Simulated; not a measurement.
# Cu2La2Se2O2, PBE: a self-consistent calculation at fixed positions

Program: an electronic-structure code (development build), plane waves with its own PAW datasets. The cell is strained, with displaced atoms. It was generated, and needn't be a real material.

## Input

Lengths are in Å, energies in eV and positions fractional. Keys for the starting density, mixing and convergence are left out.

```yaml
crystal:
  lattice:
    - [3.957505, -0.04769, 0.047445]
    - [-0.04769, 3.997612, 0.07887]
    - [0.102628, 0.170601, 8.876583]
  atoms:
    - { symbol: Cu, position: [0.204115, 0.768894, 0.487886] }
    - { symbol: Cu, position: [0.75756, 0.234353, 0.51371] }
    - { symbol: La, position: [0.271889, 0.255407, 0.137614] }
    - { symbol: La, position: [0.746829, 0.756511, 0.859255] }
    - { symbol: Se, position: [0.28029, 0.23711, 0.670872] }
    - { symbol: Se, position: [0.74929, 0.766602, 0.33883] }
    - { symbol: O, position: [0.262532, 0.744383, 0.002396] }
    - { symbol: O, position: [0.758364, 0.258505, 0.993251] }
kpoints:
  mp_grid: { grid: [5, 5, 2], shift: [0.5, 0.0, 0.0] }
magnetization:
  spin_polarized: false
scf:
  occupations: { method: fermi_dirac }
  lower_state_search: "off"
hamiltonian:
  pseudopotentials: { kind: paw }
  xc: pbe
basis:
  ecutwfc: 420
```

## Result

- Free energy: -37834.2180 eV per cell, -4729.2773 eV per atom (its zero depends on the PAW datasets)
- Energy extrapolated to zero smearing: -37834.2180 eV per cell
- Valence electrons: 104
- k-points at the start of the run: 26
- Spin: not polarised

Electrons near each atom are the smooth valence density's integral over a sphere (radii in Å: Cu 1.40, La 1.40, Se 1.40, O 0.95). The spheres may overlap, only waves up to 11 Å⁻¹ are summed, and the values aren't ionic charges.

| Atom | Electrons |
|---|---|
| Cu 1 | 18.70 |
| Cu 2 | 18.69 |
| La 3 | 8.34 |
| La 4 | 8.37 |
| Se 5 | 15.24 |
| Se 6 | 15.28 |
| O 7 | 5.74 |
| O 8 | 5.74 |

Long-wave Fourier components of the smooth valence density, as its integral over the cell times exp(-iG·r), in electrons:

| h k l | d, Å | Re | Im |
|---|---|---|---|
| 0 0 1 | 8.870 | -27.9 | 0.94 |
| 0 0 2 | 4.435 | 28.2 | 0.72 |
| 0 1 0 | 3.994 | 5.47 | -0.06 |
| 1 0 0 | 3.956 | 1.85 | 0.95 |
| 0 1 1 | 3.697 | 10.6 | -0.59 |
| 1 0 1 | 3.646 | 5.13 | -3.19 |
| 0 1 -1 | 3.590 | -20.5 | -0.74 |
| 1 0 -1 | 3.581 | -14.6 | 0.37 |
| 0 1 2 | 3.028 | -29.6 | 1.62 |
| 1 0 2 | 2.988 | -16.6 | 4.10 |
| 0 0 3 | 2.957 | -4.45 | -1.40 |
| 1 0 -2 | 2.917 | 27.7 | -1.23 |
| 0 1 -2 | 2.912 | 31.8 | 0.46 |
| 1 -1 0 | 2.846 | -7.94 | -4.93 |

This state isn't known to be the ground state.
